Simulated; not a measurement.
# Sb2C2, a composed functional: a self-consistent calculation at fixed positions

Program: an electronic-structure code (development build), plane waves with its own PAW datasets. The cell is a known structure type with other elements put in, then strained and with its atoms displaced. It was generated, and needn't be a real material.

## Input

Lengths are in Å, energies in eV and positions fractional. Keys for the starting density, mixing and convergence are left out.

```yaml
crystal:
  lattice:
    - [1.806667, 3.10757, -0.064832]
    - [-1.921066, 3.173618, 0.008233]
    - [-0.103647, -0.046354, 5.304124]
  atoms:
    - { symbol: Sb, position: [0.215126, 0.443862, 0.273531] }
    - { symbol: Sb, position: [0.639238, 0.689539, 0.715919] }
    - { symbol: C, position: [0.996656, 0.97845, 0.970966] }
    - { symbol: C, position: [0.027562, 0.00243, 0.462984] }
kpoints:
  mp_grid: { grid: [6, 6, 4], shift: [0.5, 0.0, 0.0] }
magnetization:
  spin_polarized: false
scf:
  occupations: { method: fermi_dirac }
  lower_state_search: "off"
hamiltonian:
  pseudopotentials: { kind: paw }
  xc: { exchange: { slater: 0.75, rpbe: 0.25 }, correlation: vwn5 }
basis:
  ecutwfc: 420
```

## Result

- Free energy: -13265.3837 eV per cell, -3316.3459 eV per atom (its zero depends on the PAW datasets)
- Energy extrapolated to zero smearing: -13265.3550 eV per cell
- Valence electrons: 38
- k-points at the start of the run: 72
- Spin: not polarised

Electrons near each atom are the smooth valence density's integral over a sphere (radii in Å: Sb 1.40, C 1.06). The spheres may overlap, only waves up to 11 Å⁻¹ are summed, and the values aren't ionic charges.

| Atom | Electrons |
|---|---|
| Sb 1 | 13.27 |
| Sb 2 | 13.12 |
| C 3 | 3.41 |
| C 4 | 3.66 |

Long-wave Fourier components of the smooth valence density, as its integral over the cell times exp(-iG·r), in electrons:

| h k l | d, Å | Re | Im |
|---|---|---|---|
| 0 0 1 | 5.300 | -4.35 | -0.32 |
| 0 1 0 | 3.255 | -7.25 | 5.75 |
| 1 0 0 | 3.153 | 0.98 | -2.28 |
| 1 1 0 | 3.139 | -4.44 | -0.43 |
| 0 1 1 | 2.805 | -8.75 | 3.67 |
| 1 0 -1 | 2.762 | 15.1 | 7.21 |
| 0 1 -1 | 2.744 | 12.1 | -5.41 |
| 1 1 -1 | 2.723 | -12.2 | 0.76 |
| 1 1 1 | 2.679 | 14.9 | 1.68 |
| 1 0 1 | 2.660 | -13.0 | -6.55 |
| 0 0 2 | 2.650 | -11.1 | 0.66 |
| 0 1 2 | 2.081 | 12.9 | -2.69 |
| 1 0 -2 | 2.073 | 0.73 | -1.75 |
| 1 1 -2 | 2.044 | 11.6 | -1.29 |

This state isn't known to be the ground state.
